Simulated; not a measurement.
# Nb6Tl2, r2SCAN: a self-consistent calculation at fixed positions

Program: an electronic-structure code (development build), plane waves with its own PAW datasets. The cell is a crystal's, with a point defect. It was generated, and needn't be a real material.

## Input

Lengths are in Å, energies in eV and positions fractional. Keys for the starting density, mixing and convergence are left out.

```yaml
crystal:
  lattice:
    - [5.383721, 0.008356, -0.139646]
    - [0.008356, 5.373011, 0.052282]
    - [-0.139646, 0.052282, 5.298264]
  atoms:
    - { symbol: Nb, position: [0.259222, 0.996679, 0.511321] }
    - { symbol: Nb, position: [0.51386, 0.748229, 0.984063] }
    - { symbol: Nb, position: [0.747834, 0.961077, 0.498243] }
    - { symbol: Tl, position: [0.523695, 0.256134, 0.987001] }
    - { symbol: Nb, position: [0.983471, 0.507033, 0.724801] }
    - { symbol: Nb, position: [0.99655, 0.505372, 0.244472] }
    - { symbol: Tl, position: [0.035803, 0.994197, 0.997716] }
    - { symbol: Nb, position: [0.529849, 0.500947, 0.504897] }
kpoints:
  mp_grid: { grid: [4, 4, 4], shift: [0.5, 0.5, 0.0] }
magnetization:
  spin_polarized: false
scf:
  occupations: { method: fermi_dirac, width: 0.0381 }
  lower_state_search: "off"
hamiltonian:
  pseudopotentials: { kind: paw }
  xc: r2scan
basis:
  ecutwfc: 500
```

## Result

- Free energy: -50296.4476 eV per cell, -6287.0560 eV per atom (its zero depends on the PAW datasets)
- Energy extrapolated to zero smearing: -50296.4326 eV per cell
- Valence electrons: 104
- k-points at the start of the run: 32
- Spin: not polarised

Electrons near each atom are the smooth valence density's integral over a sphere (radii in Å: Nb 1.40, Tl 1.40). The spheres may overlap, only waves up to 11 Å⁻¹ are summed, and the values aren't ionic charges.

| Atom | Electrons |
|---|---|
| Nb 1 | 11.35 |
| Nb 2 | 11.36 |
| Nb 3 | 11.41 |
| Tl 4 | 11.66 |
| Nb 5 | 11.49 |
| Nb 6 | 11.38 |
| Tl 7 | 11.67 |
| Nb 8 | 11.46 |

Long-wave Fourier components of the smooth valence density, as its integral over the cell times exp(-iG·r), in electrons:

| h k l | d, Å | Re | Im |
|---|---|---|---|
| 1 0 0 | 5.378 | -0.77 | 3.42 |
| 0 1 0 | 5.372 | -0.83 | 4.09 |
| 0 0 1 | 5.292 | -1.34 | 2.87 |
| 1 0 -1 | 3.875 | -0.45 | 0.20 |
| 1 1 0 | 3.808 | -1.77 | -4.02 |
| 0 1 1 | 3.808 | 0.78 | -1.74 |
| 1 -1 0 | 3.793 | 0.99 | -5.80 |
| 0 1 -1 | 3.733 | 1.26 | -2.57 |
| 1 0 1 | 3.677 | -0.83 | -3.44 |
| 1 -1 -1 | 3.160 | -1.43 | -0.90 |
| 1 1 -1 | 3.125 | 2.68 | -0.05 |
| 1 1 1 | 3.058 | 5.17 | 0.86 |
| 1 -1 1 | 3.012 | 0.92 | -0.12 |
| 2 0 0 | 2.689 | 22.7 | -5.63 |

This state isn't known to be the ground state.
